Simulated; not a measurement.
# Lu2I2O2, PBE: a self-consistent calculation at fixed positions

Program: an electronic-structure code (development build), plane waves with its own PAW datasets. The cell matches entry 2216822 of the Crystallography Open Database, at 0.971 times its volume per atom.

## Input

Lengths are in Å, energies in eV and positions fractional. Keys for the starting density, mixing and convergence are left out.

```yaml
crystal:
  lattice:
    - [3.820721, 0.0, 0.0]
    - [0.0, 3.820721, 0.0]
    - [0.0, 0.0, 9.099031]
  atoms:
    - { symbol: Lu, position: [0.75, 0.75, 0.38386] }
    - { symbol: Lu, position: [0.25, 0.25, 0.61614] }
    - { symbol: I, position: [0.25, 0.25, 0.17918] }
    - { symbol: I, position: [0.75, 0.75, 0.82082] }
    - { symbol: O, position: [0.75, 0.25, 0.5] }
    - { symbol: O, position: [0.25, 0.75, 0.5] }
kpoints:
  mp_grid: { grid: [5, 5, 2], shift: [0.5, 0.5, 0.0] }
magnetization:
  spin_polarized: false
scf:
  occupations: { method: fermi_dirac }
  lower_state_search: "off"
hamiltonian:
  pseudopotentials: { kind: paw }
  xc: pbe
basis:
  ecutwfc: 420
```

## Result

- Free energy: -45636.1822 eV per cell, -7606.0304 eV per atom (its zero depends on the PAW datasets)
- Energy extrapolated to zero smearing: -45636.1822 eV per cell
- Valence electrons: 96
- k-points at the start of the run: 12
- Spin: not polarised

Electrons near each atom are the smooth valence density's integral over a sphere (radii in Å: Lu 1.40, I 1.40, O 0.95). The spheres may overlap, only waves up to 11 Å⁻¹ are summed, and the values aren't ionic charges.

| Atom | Electrons |
|---|---|
| Lu 1 | 23.08 |
| Lu 2 | 23.08 |
| I 3 | 15.16 |
| I 4 | 15.16 |
| O 5 | 5.81 |
| O 6 | 5.81 |

Long-wave Fourier components of the smooth valence density, as its integral over the cell times exp(-iG·r), in electrons:

| h k l | d, Å | Re | Im |
|---|---|---|---|
| 0 0 1 | 9.099 | -33.2 | 0.00 |
| 0 0 2 | 4.550 | -1.28 | 0.00 |
| 0 1 1 | 3.523 | 4.06 | 0.00 |
| 0 1 -1 | 3.523 | -4.06 | 0.00 |
| 1 0 1 | 3.523 | 4.06 | 0.00 |
| 1 0 -1 | 3.523 | -4.06 | 0.00 |
| 0 0 3 | 3.033 | -8.89 | 0.00 |
| 0 1 2 | 2.926 | -49.1 | 0.00 |
| 0 1 -2 | 2.926 | 49.1 | 0.00 |
| 1 0 2 | 2.926 | -49.1 | 0.00 |
| 1 0 -2 | 2.926 | 49.1 | 0.00 |
| 1 1 0 | 2.702 | -42.0 | 0.00 |
| 1 -1 0 | 2.702 | 42.0 | 0.00 |
| 1 1 1 | 2.590 | 7.61 | 0.00 |

This state isn't known to be the ground state.
